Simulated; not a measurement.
# Ba2CaHO6, BLYP: a self-consistent calculation at fixed positions

Program: an electronic-structure code (development build), plane waves with its own PAW datasets. The cell is a known structure type with other elements put in, at an estimated volume. It was generated, and needn't be a real material.

## Input

Lengths are in Å, energies in eV and positions fractional. Keys for the starting density, mixing and convergence are left out.

```yaml
crystal:
  lattice:
    - [0.0, 5.760664, 0.0]
    - [5.760664, 0.0, 0.0]
    - [2.880332, 2.880332, -4.075708]
  atoms:
    - { symbol: Ba, position: [0.75, 0.25, 0.5] }
    - { symbol: Ba, position: [0.25, 0.75, 0.5] }
    - { symbol: Ca, position: [0.0, 0.0, 0.0] }
    - { symbol: H, position: [0.5, 0.5, 0.0] }
    - { symbol: O, position: [0.2733, 0.2733, 0.4534] }
    - { symbol: O, position: [0.7267, 0.7267, 0.5466] }
    - { symbol: O, position: [0.2793, 0.26188, 0.0] }
    - { symbol: O, position: [0.26188, 0.7207, 0.0] }
    - { symbol: O, position: [0.7207, 0.73812, 0.0] }
    - { symbol: O, position: [0.73812, 0.2793, 0.0] }
kpoints:
  mp_grid: { grid: [4, 4, 5], shift: [0.0, 0.0, 0.5] }
magnetization:
  spin_polarized: false
scf:
  occupations: { method: fermi_dirac, width: 0.015 }
  lower_state_search: "off"
hamiltonian:
  pseudopotentials: { kind: paw }
  xc: blyp
basis:
  ecutwfc: 420
```

## Result

- Free energy: -17186.6607 eV per cell, -1718.6661 eV per atom (its zero depends on the PAW datasets)
- Energy extrapolated to zero smearing: -17186.6538 eV per cell
- Valence electrons: 67
- k-points at the start of the run: 42
- Spin: not polarised

Electrons near each atom are the smooth valence density's integral over a sphere (radii in Å: Ba 1.40, Ca 1.40, H 0.66, O 0.95). The spheres may overlap, only waves up to 11 Å⁻¹ are summed, and the values aren't ionic charges.

| Atom | Electrons |
|---|---|
| Ba 1 | 7.39 |
| Ba 2 | 7.39 |
| Ca 3 | 9.05 |
| H 4 | 0.34 |
| O 5 | 5.43 |
| O 6 | 5.43 |
| O 7 | 5.43 |
| O 8 | 5.43 |
| O 9 | 5.43 |
| O 10 | 5.43 |

Long-wave Fourier components of the smooth valence density, as its integral over the cell times exp(-iG·r), in electrons:

| h k l | d, Å | Re | Im |
|---|---|---|---|
| 0 1 0 | 4.704 | 2.54 | 0.00 |
| 0 1 1 | 4.704 | 2.54 | 0.00 |
| 1 0 0 | 4.704 | 2.54 | 0.00 |
| 1 0 1 | 4.704 | 2.54 | 0.00 |
| 0 0 1 | 4.076 | 7.72 | 0.00 |
| 1 1 1 | 4.073 | 7.56 | 0.00 |
| 1 -1 0 | 4.073 | 7.56 | 0.00 |
| 1 1 0 | 2.881 | 4.24 | 0.00 |
| 1 1 2 | 2.881 | 4.23 | 0.00 |
| 1 -1 1 | 2.881 | 4.24 | 0.00 |
| 1 -1 -1 | 2.881 | 4.24 | 0.00 |
| 0 2 1 | 2.880 | 4.30 | 0.00 |
| 2 0 1 | 2.880 | 4.30 | 0.00 |
| 0 1 2 | 2.458 | 5.68 | 0.00 |

This state isn't known to be the ground state.
